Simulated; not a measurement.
# RbF3Co, a composed functional: a self-consistent calculation at fixed positions

Program: an electronic-structure code (development build), plane waves with its own PAW datasets. The cell is a known structure type with other elements put in, at an estimated volume. It was generated, and needn't be a real material.

## Input

Lengths are in Å, energies in eV and positions fractional. Keys for the starting density, mixing and convergence are left out.

```yaml
crystal:
  lattice:
    - [4.12998, 0.0, 0.0]
    - [0.0, 4.12998, 0.0]
    - [0.0, 0.0, 4.12998]
  atoms:
    - { symbol: Rb, position: [0.0, 0.0, 0.0] }
    - { symbol: F, position: [0.5, 0.5, 0.0] }
    - { symbol: F, position: [0.0, 0.5, 0.5] }
    - { symbol: F, position: [0.5, 0.0, 0.5] }
    - { symbol: Co, position: [0.5, 0.5, 0.5], spin: 3.0 }
kpoints:
  mp_grid: { grid: [3, 3, 3], shift: [0, 0, 0] }
magnetization:
  spin_polarized: true
scf:
  occupations: { method: methfessel_paxton, width: 0.0715 }
hamiltonian:
  pseudopotentials: { kind: paw }
  xc:
    exchange: pbe
    correlation: pbe
    exx: { coeff: 0.257, omega: 0.253 }
basis:
  ecutwfc: 420
```

## Result

The hybrid ran on the mesh above. Its free energy and density were then corrected to a 4×4×4 mesh, by adding the change that a PBE run showed between the two meshes.

- Free energy: -10823.1945 eV per cell, -2164.6389 eV per atom (its zero depends on the PAW datasets)
- Valence electrons: 47
- Spin: collinear
- Total spin moment of the cell: about 3.0 μB

Electrons near each atom are the smooth valence density's integral over a sphere (radii in Å: Rb 1.40, F 0.96, Co 1.39). The spheres may overlap, only waves up to 11 Å⁻¹ are summed, and the values aren't ionic charges. The spin moments are the program's own, from other spheres that don't overlap.

| Atom | Electrons | Spin moment, μB |
|---|---|---|
| Rb 1 | 7.50 | 0.00 |
| F 2 | 6.76 | 0.05 |
| F 3 | 6.76 | 0.05 |
| F 4 | 6.76 | 0.05 |
| Co 5 | 16.25 | 2.68 |

Long-wave Fourier components of the smooth valence density, as its integral over the cell times exp(-iG·r), in electrons:

| h k l | d, Å | Re | Im |
|---|---|---|---|
| 0 0 1 | 4.130 | -14.5 | 0.00 |
| 0 1 0 | 4.130 | -14.5 | 0.00 |
| 1 0 0 | 4.130 | -14.5 | 0.00 |
| 0 1 1 | 2.920 | 10.8 | 0.00 |
| 0 1 -1 | 2.920 | 10.8 | 0.00 |
| 1 0 1 | 2.920 | 10.8 | 0.00 |
| 1 0 -1 | 2.920 | 10.8 | 0.00 |
| 1 1 0 | 2.920 | 10.8 | 0.00 |
| 1 -1 0 | 2.920 | 10.8 | 0.00 |
| 1 1 1 | 2.384 | 6.19 | 0.00 |
| 1 1 -1 | 2.384 | 6.19 | 0.00 |
| 1 -1 1 | 2.384 | 6.19 | 0.00 |
| 1 -1 -1 | 2.384 | 6.15 | 0.00 |
| 0 0 2 | 2.065 | 24.4 | 0.00 |

This state isn't known to be the ground state.
